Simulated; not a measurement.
# O10La3Re2, PBE: a self-consistent calculation at fixed positions

Program: an electronic-structure code (development build), plane waves with its own PAW datasets. The cell is strained, with displaced atoms. It was generated, and needn't be a real material. It carries a charge of -2 e.

## Input

Lengths are in Å, energies in eV and positions fractional. Keys for the starting density, mixing and convergence are left out.

```yaml
crystal:
  lattice:
    - [3.913288, 3.904703, -0.009012]
    - [3.903079, -3.894449, 0.00366]
    - [3.027973, 0.014317, -6.368572]
  atoms:
    - { symbol: O, position: [0.681524, 0.681146, 0.524474] }
    - { symbol: O, position: [0.327519, 0.317188, 0.461271] }
    - { symbol: O, position: [0.891139, 0.914986, 0.713912] }
    - { symbol: O, position: [0.103277, 0.093065, 0.273566] }
    - { symbol: La, position: [0.256047, 0.754855, 0.490641] }
    - { symbol: La, position: [0.726514, 0.251041, 0.515338] }
    - { symbol: O, position: [0.393655, 0.864549, 0.796753] }
    - { symbol: O, position: [0.127304, 0.596916, 0.216841] }
    - { symbol: O, position: [0.590708, 0.11991, 0.21857] }
    - { symbol: O, position: [0.855201, 0.385037, 0.792551] }
    - { symbol: La, position: [0.985583, 0.002289, 0.989567] }
    - { symbol: Re, position: [0.648476, 0.636345, 0.816791] }
    - { symbol: Re, position: [0.361662, 0.370822, 0.160832] }
    - { symbol: O, position: [0.642523, 0.651372, 0.105021] }
    - { symbol: O, position: [0.355854, 0.351025, 0.888611] }
kpoints:
  mp_grid: { grid: [4, 4, 3], shift: [0.5, 0.0, 0.5] }
magnetization:
  spin_polarized: false
scf:
  occupations: { method: fermi_dirac }
  lower_state_search: "off"
hamiltonian:
  pseudopotentials: { kind: paw }
  xc: pbe
total_charge: -2
basis:
  ecutwfc: 420
```

## Result

- Free energy: -46147.7644 eV per cell, -3076.5176 eV per atom (its zero depends on the PAW datasets)
- Energy extrapolated to zero smearing: -46147.6812 eV per cell
- Valence electrons: 125
- k-points at the start of the run: 24
- Spin: not polarised

Electrons near each atom are the smooth valence density's integral over a sphere (radii in Å: O 0.95, La 1.40, Re 1.40). The spheres may overlap, only waves up to 11 Å⁻¹ are summed, and the values aren't ionic charges.

| Atom | Electrons |
|---|---|
| O 1 | 5.79 |
| O 2 | 5.77 |
| O 3 | 5.92 |
| O 4 | 5.85 |
| La 5 | 8.31 |
| La 6 | 8.36 |
| O 7 | 5.79 |
| O 8 | 5.81 |
| O 9 | 5.78 |
| O 10 | 5.87 |
| La 11 | 8.34 |
| Re 12 | 15.22 |
| Re 13 | 15.04 |
| O 14 | 5.75 |
| O 15 | 5.77 |

Long-wave Fourier components of the smooth valence density, as the integral over the cell of the density times exp(-iG·r), in electrons:

| h k l | d, Å | Re | Im |
|---|---|---|---|
| 0 0 1 | 6.367 | 4.61 | 1.06 |
| 1 0 0 | 5.235 | -13.6 | 1.29 |
| 0 1 0 | 5.230 | -11.0 | -0.09 |
| 1 0 1 | 4.886 | -23.0 | -0.35 |
| 0 1 1 | 4.867 | -19.8 | -0.55 |
| 1 -1 0 | 3.900 | 25.0 | -0.20 |
| 1 1 1 | 3.872 | 19.1 | 1.82 |
| 0 1 -1 | 3.530 | 11.0 | -0.95 |
| 1 1 0 | 3.528 | 4.94 | 0.78 |
| 1 0 -1 | 3.526 | 16.4 | -0.83 |
| 1 -1 1 | 3.330 | 14.6 | 2.04 |
| 1 -1 -1 | 3.321 | 13.9 | 0.99 |
| 1 0 2 | 3.217 | 0.82 | -0.20 |
| 0 1 2 | 3.207 | -0.44 | 0.36 |

This state isn't known to be the ground state.
